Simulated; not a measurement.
# O2Cs2Hg, PBE with spin-orbit coupling: a self-consistent calculation at fixed positions

Program: an electronic-structure code (development build), plane waves with its own PAW datasets. The cell is a known structure type with other elements put in, at an estimated volume. It was generated, and needn't be a real material.

## Input

Lengths are in Å, energies in eV and positions fractional. Keys for the starting density, mixing and convergence are left out.

```yaml
crystal:
  lattice:
    - [0.0, 4.17051, 0.0]
    - [4.17051, 0.0, 0.0]
    - [2.085255, 2.085255, -7.164593]
  atoms:
    - { symbol: O, position: [0.138, 0.138, 0.724] }
    - { symbol: O, position: [0.862, 0.862, 0.276] }
    - { symbol: Cs, position: [0.338, 0.338, 0.324] }
    - { symbol: Cs, position: [0.662, 0.662, 0.676] }
    - { symbol: Hg, position: [0.0, 0.0, 0.0] }
kpoints:
  mp_grid: { grid: [5, 5, 3], shift: [0.0, 0.0, 0.0] }
magnetization:
  noncollinear: true
  spin_orbit: true
scf:
  occupations: { method: cold, width: 0.0121 }
hamiltonian:
  pseudopotentials: { kind: paw_fr }
  xc: pbe
basis:
  ecutwfc: 420
```

## Result

- Free energy: -26338.9386 eV per cell, -5267.7877 eV per atom (its zero depends on the PAW datasets)
- Energy extrapolated to zero smearing: -26338.9386 eV per cell
- Valence electrons: 50
- k-points at the start of the run: 24
- Spin: spinor wavefunctions, with every site's spin moment under 0.01 μB

Electrons near each atom are the smooth valence density's integral over a sphere (radii in Å: O 0.95, Cs 1.40, Hg 1.40). The spheres may overlap, only waves up to 11 Å⁻¹ are summed, and the values aren't ionic charges.

| Atom | Electrons |
|---|---|
| O 1 | 5.59 |
| O 2 | 5.59 |
| Cs 3 | 6.74 |
| Cs 4 | 6.74 |
| Hg 5 | 18.87 |

Long-wave Fourier components of the smooth valence density, as its integral over the cell times exp(-iG·r), in electrons:

| h k l | d, Å | Re | Im |
|---|---|---|---|
| 0 0 1 | 7.165 | 9.72 | 0.00 |
| 0 1 0 | 4.004 | 16.9 | 0.00 |
| 0 1 1 | 4.004 | 16.9 | 0.00 |
| 1 0 0 | 4.004 | 16.9 | 0.00 |
| 1 0 1 | 4.004 | 16.9 | 0.00 |
| 0 0 2 | 3.582 | -0.52 | 0.00 |
| 0 1 2 | 3.142 | 11.4 | 0.00 |
| 0 1 -1 | 3.142 | 11.4 | 0.00 |
| 1 0 2 | 3.142 | 11.4 | 0.00 |
| 1 0 -1 | 3.142 | 11.4 | 0.00 |
| 1 1 1 | 2.949 | 26.9 | 0.00 |
| 1 -1 0 | 2.949 | 26.9 | 0.00 |
| 1 1 0 | 2.727 | 7.85 | 0.00 |
| 1 1 2 | 2.727 | 7.85 | 0.00 |

This state isn't known to be the ground state.
